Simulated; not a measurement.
# O4Na4Cu4, LDA: a self-consistent calculation at fixed positions

Program: an electronic-structure code (development build), plane waves with its own PAW datasets. The cell is a slab in vacuum. It was generated, and needn't be a real material.

## Input

Lengths are in Å, energies in eV and positions fractional. Keys for the starting density, mixing and convergence are left out.

```yaml
crystal:
  lattice:
    - [6.779963, 0.0, 0.0]
    - [1.672977, -4.436897, 0.0]
    - [0.0, 0.0, 21.23562211]
  atoms:
    - { symbol: O, position: [0.317681, 0.574541, 0.58173466] }
    - { symbol: O, position: [0.71002, 0.885715, 0.58383685] }
    - { symbol: O, position: [0.719677, 0.891242, 0.41212963] }
    - { symbol: O, position: [0.295058, 0.581973, 0.40933943] }
    - { symbol: Na, position: [0.335459, 0.110056, 0.40134873] }
    - { symbol: Na, position: [0.29941, 0.108739, 0.59210384] }
    - { symbol: Na, position: [0.686284, 0.409607, 0.59972918] }
    - { symbol: Na, position: [0.679965, 0.417387, 0.40027083] }
    - { symbol: Cu, position: [0.984284, 0.757299, 0.58427674] }
    - { symbol: Cu, position: [0.70926, 0.894017, 0.50170866] }
    - { symbol: Cu, position: [0.98537, 0.739507, 0.41006833] }
    - { symbol: Cu, position: [0.256797, 0.611586, 0.49830589] }
kpoints:
  mp_grid: { grid: [3, 4, 1], shift: [0.0, 0.0, 0.0] }
magnetization:
  spin_polarized: false
scf:
  occupations: { method: fermi_dirac }
  lower_state_search: "off"
hamiltonian:
  pseudopotentials: { kind: paw }
  xc: lda
efield:
  axis: 3
  dipole_correction: true
basis:
  ecutwfc: 420
```

## Result

- Free energy: -34309.0130 eV per cell, -2859.0844 eV per atom (its zero depends on the PAW datasets)
- Energy extrapolated to zero smearing: -34309.0118 eV per cell
- Valence electrons: 136
- k-points at the start of the run: 7
- Spin: not polarised

Electrons near each atom are the smooth valence density's integral over a sphere (radii in Å: O 0.95, Na 1.40, Cu 1.40). The spheres may overlap, only waves up to 11 Å⁻¹ are summed, and the values aren't ionic charges.

| Atom | Electrons |
|---|---|
| O 1 | 5.57 |
| O 2 | 5.71 |
| O 3 | 5.69 |
| O 4 | 5.56 |
| Na 5 | 8.36 |
| Na 6 | 8.32 |
| Na 7 | 8.32 |
| Na 8 | 8.30 |
| Cu 9 | 19.05 |
| Cu 10 | 19.25 |
| Cu 11 | 19.34 |
| Cu 12 | 19.09 |

Long-wave Fourier components of the smooth valence density, as its integral over the cell times exp(-iG·r), in electrons:

| h k l | d, Å | Re | Im |
|---|---|---|---|
| 0 0 1 | 21.236 | -120 | -1.31 |
| 0 0 2 | 10.618 | 77.0 | 1.33 |
| 0 0 3 | 7.079 | -23.5 | 0.43 |
| 1 0 0 | 6.344 | 10.2 | 3.28 |
| 1 0 1 | 6.079 | -8.86 | -2.32 |
| 1 0 -1 | 6.079 | -7.81 | -2.67 |
| 1 0 2 | 5.446 | 3.99 | 0.10 |
| 1 0 -2 | 5.446 | 2.48 | 0.88 |
| 0 0 4 | 5.309 | -22.3 | -3.40 |
| 1 0 3 | 4.724 | 3.14 | 2.49 |
| 1 0 -3 | 4.724 | 4.30 | 1.21 |
| 1 1 0 | 4.447 | -7.00 | 53.8 |
| 0 1 0 | 4.437 | -2.54 | 49.0 |
| 1 1 1 | 4.352 | 8.18 | -48.2 |

This state isn't known to be the ground state.
